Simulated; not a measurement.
# NdO6C3H3, PBE: a self-consistent calculation at fixed positions

Program: an electronic-structure code (development build), plane waves with its own PAW datasets. The cell is strained, with displaced atoms. It was generated, and needn't be a real material.

## Input

Lengths are in Å, energies in eV and positions fractional. Keys for the starting density, mixing and convergence are left out.

```yaml
crystal:
  lattice:
    - [5.419426, 3.077079, 1.415849]
    - [-5.457475, 3.186948, 1.316606]
    - [0.076125, -6.28842, 1.421288]
  atoms:
    - { symbol: Nd, position: [0.796369, 0.793896, 0.784231] }
    - { symbol: O, position: [0.221558, 0.233293, 0.46982] }
    - { symbol: O, position: [0.454168, 0.216614, 0.197202] }
    - { symbol: O, position: [0.213133, 0.483129, 0.230274] }
    - { symbol: O, position: [0.922213, 0.504376, 0.913335] }
    - { symbol: O, position: [0.939273, 0.932639, 0.545556] }
    - { symbol: O, position: [0.514742, 0.911743, 0.912283] }
    - { symbol: C, position: [0.199099, 0.648313, 0.203856] }
    - { symbol: C, position: [0.188049, 0.180087, 0.646467] }
    - { symbol: C, position: [0.649583, 0.198505, 0.180185] }
    - { symbol: H, position: [0.393645, 0.923013, 0.402357] }
    - { symbol: H, position: [0.421169, 0.425355, 0.948793] }
    - { symbol: H, position: [0.920562, 0.391178, 0.393878] }
kpoints:
  mp_grid: { grid: [5, 5, 5], shift: [0.5, 0.5, 0.5] }
magnetization:
  spin_polarized: false
scf:
  occupations: { method: fermi_dirac }
  lower_state_search: "off"
hamiltonian:
  pseudopotentials: { kind: paw }
  xc: pbe
basis:
  ecutwfc: 420
```

## Result

- Free energy: -11536.3594 eV per cell, -887.4123 eV per atom (its zero depends on the PAW datasets)
- Energy extrapolated to zero smearing: -11536.0363 eV per cell
- Valence electrons: 65
- k-points at the start of the run: 63
- Spin: not polarised

Electrons near each atom are the smooth valence density's integral over a sphere (radii in Å: Nd 1.40, O 0.95, C 1.06, H 0.66). The spheres may overlap, only waves up to 11 Å⁻¹ are summed, and the values aren't ionic charges.

| Atom | Electrons |
|---|---|
| Nd 1 | 11.32 |
| O 2 | 5.77 |
| O 3 | 5.84 |
| O 4 | 6.08 |
| O 5 | 5.82 |
| O 6 | 5.99 |
| O 7 | 5.87 |
| C 8 | 5.67 |
| C 9 | 5.13 |
| C 10 | 5.12 |
| H 11 | 0.95 |
| H 12 | 0.81 |
| H 13 | 0.93 |

Long-wave Fourier components of the smooth valence density, as the integral over the cell of the density times exp(-iG·r), in electrons:

| h k l | d, Å | Re | Im |
|---|---|---|---|
| 0 1 -1 | 5.485 | 9.28 | -2.63 |
| 1 -1 0 | 5.437 | 8.30 | 0.46 |
| 1 0 -1 | 5.391 | 8.76 | -0.24 |
| 0 0 1 | 3.816 | 2.69 | 0.72 |
| 1 0 0 | 3.809 | 3.36 | -1.83 |
| 0 1 0 | 3.776 | 2.37 | -0.79 |
| 1 -2 1 | 3.167 | -3.99 | -1.44 |
| 1 -1 1 | 3.161 | -14.6 | 9.45 |
| 1 1 -2 | 3.139 | -7.69 | -1.18 |
| 2 -1 -1 | 3.112 | -8.68 | 0.82 |
| 1 1 -1 | 3.097 | -14.2 | 8.67 |
| 1 -1 -1 | 3.088 | -14.9 | -10.6 |
| 0 2 -2 | 2.743 | 14.9 | -0.47 |
| 0 1 -2 | 2.735 | 11.5 | -0.35 |

This state isn't known to be the ground state. Spin polarisation was switched off, and a magnetic state may lie much lower.
